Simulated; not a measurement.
# Rh3Cr3Ge3, a composed functional: a self-consistent calculation at fixed positions

Program: an electronic-structure code (development build), plane waves with its own PAW datasets. The cell is a known structure type with other elements put in, at an estimated volume. It was generated, and needn't be a real material.

## Input

Lengths are in Å, energies in eV and positions fractional. Keys for the starting density, mixing and convergence are left out.

```yaml
crystal:
  lattice:
    - [6.151505, 0.0, 0.0]
    - [-3.075752, 5.327363, 0.0]
    - [0.0, 0.0, 3.582596]
  atoms:
    - { symbol: Rh, position: [0.261, 0.0, 0.0] }
    - { symbol: Rh, position: [0.739, 0.739, 0.0] }
    - { symbol: Rh, position: [0.0, 0.261, 0.0] }
    - { symbol: Cr, position: [0.588, 0.0, 0.5] }
    - { symbol: Cr, position: [0.412, 0.412, 0.5] }
    - { symbol: Cr, position: [0.0, 0.588, 0.5] }
    - { symbol: Ge, position: [0.0, 0.0, 0.5] }
    - { symbol: Ge, position: [0.3333, 0.6667, 0.0] }
    - { symbol: Ge, position: [0.6667, 0.3333, 0.0] }
kpoints:
  mp_grid: { grid: [4, 4, 5], shift: [0.0, 0.0, 0.5] }
magnetization:
  spin_polarized: false
scf:
  occupations: { method: fermi_dirac }
  lower_state_search: "off"
hamiltonian:
  pseudopotentials: { kind: paw }
  xc: { exchange: { slater: 0.85, rpbe: 0.15 }, correlation: pbe }
basis:
  ecutwfc: 420
```

## Result

- Free energy: -41295.4942 eV per cell, -4588.3882 eV per atom (its zero depends on the PAW datasets)
- Energy extrapolated to zero smearing: -41295.3012 eV per cell
- Valence electrons: 135
- k-points at the start of the run: 21
- Spin: not polarised

Electrons near each atom are the smooth valence density's integral over a sphere (radii in Å: Rh 1.40, Cr 1.40, Ge 1.40). The spheres may overlap, only waves up to 11 Å⁻¹ are summed, and the values aren't ionic charges.

| Atom | Electrons |
|---|---|
| Rh 1 | 16.78 |
| Rh 2 | 16.78 |
| Rh 3 | 16.78 |
| Cr 4 | 13.52 |
| Cr 5 | 13.52 |
| Cr 6 | 13.52 |
| Ge 7 | 13.97 |
| Ge 8 | 13.91 |
| Ge 9 | 13.91 |

Long-wave Fourier components of the smooth valence density, as its integral over the cell times exp(-iG·r), in electrons:

| h k l | d, Å | Re | Im |
|---|---|---|---|
| 0 1 0 | 5.327 | 3.99 | 0.00 |
| 1 0 0 | 5.327 | 3.99 | 0.00 |
| 1 -1 0 | 5.327 | 3.98 | 0.00 |
| 0 0 1 | 3.583 | 15.9 | 0.00 |
| 1 1 0 | 3.076 | 5.13 | -4.82 |
| 1 -2 0 | 3.076 | 5.13 | -4.82 |
| 2 -1 0 | 3.076 | 5.13 | 4.82 |
| 0 1 1 | 2.973 | -3.63 | 0.00 |
| 0 1 -1 | 2.973 | -3.63 | 0.00 |
| 1 0 1 | 2.973 | -3.63 | 0.00 |
| 1 0 -1 | 2.973 | -3.63 | 0.00 |
| 1 -1 1 | 2.973 | -3.65 | 0.00 |
| 1 -1 -1 | 2.973 | -3.65 | 0.00 |
| 0 2 0 | 2.664 | 6.79 | 0.00 |

This state isn't known to be the ground state.
